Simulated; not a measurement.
# O, a composed functional: a self-consistent calculation at fixed positions

Program: an electronic-structure code (development build), plane waves with its own PAW datasets. The system is an isolated atom, molecule or cluster in a periodic box.

## Input

Lengths are in Å, energies in eV and positions fractional. Keys for the starting density, mixing and convergence are left out.

```yaml
crystal:
  lattice:
    - [11.760998, 0.0, 0.0]
    - [0.0, 10.470735, 0.0]
    - [0.0, 0.0, 10.528905]
  atoms:
    - { symbol: O, position: [0.689697, 0.347866, 0.856677] }
kpoints:
  mp_grid: { grid: [1, 1, 1], shift: [0.0, 0.0, 0.0] }
magnetization:
  spin_polarized: false
scf:
  occupations: { method: gaussian, width: 0.0516 }
  lower_state_search: "off"
hamiltonian:
  pseudopotentials: { kind: paw }
  xc: { exchange: rpbe, correlation: lda }
basis:
  ecutwfc: 420
```

## Result

- Free energy: -570.3730 eV per cell, -570.3730 eV per atom (its zero depends on the PAW datasets)
- Energy extrapolated to zero smearing: -570.3332 eV per cell
- Valence electrons: 6
- k-points at the start of the run: 1
- Spin: not polarised

Electrons near each atom are the smooth valence density's integral over a sphere (radii in Å: O 0.95). The spheres may overlap, only waves up to 11 Å⁻¹ are summed, and the values aren't ionic charges.

| Atom | Electrons |
|---|---|
| O 1 | 5.00 |

Long-wave Fourier components of the smooth valence density, as its integral over the cell times exp(-iG·r), in electrons:

| h k l | d, Å | Re | Im |
|---|---|---|---|
| 1 0 0 | 11.761 | -2.16 | 5.43 |
| 0 0 1 | 10.529 | 3.61 | 4.55 |
| 0 1 0 | 10.471 | -3.35 | -4.75 |
| 1 0 1 | 7.845 | -5.43 | 1.63 |
| 1 0 -1 | 7.845 | 2.82 | 4.91 |
| 1 1 0 | 7.821 | 5.50 | -1.32 |
| 1 -1 0 | 7.821 | -3.09 | -4.75 |
| 0 1 1 | 7.424 | 1.59 | -5.40 |
| 0 1 -1 | 7.424 | -5.62 | -0.31 |
| 1 1 1 | 6.278 | 4.32 | 3.38 |
| 1 1 -1 | 6.278 | 2.31 | -4.98 |
| 1 -1 1 | 6.278 | 1.74 | -5.20 |
| 1 -1 -1 | 6.278 | -5.46 | -0.51 |
| 2 0 0 | 5.880 | -3.94 | -3.73 |

This state isn't known to be the ground state.
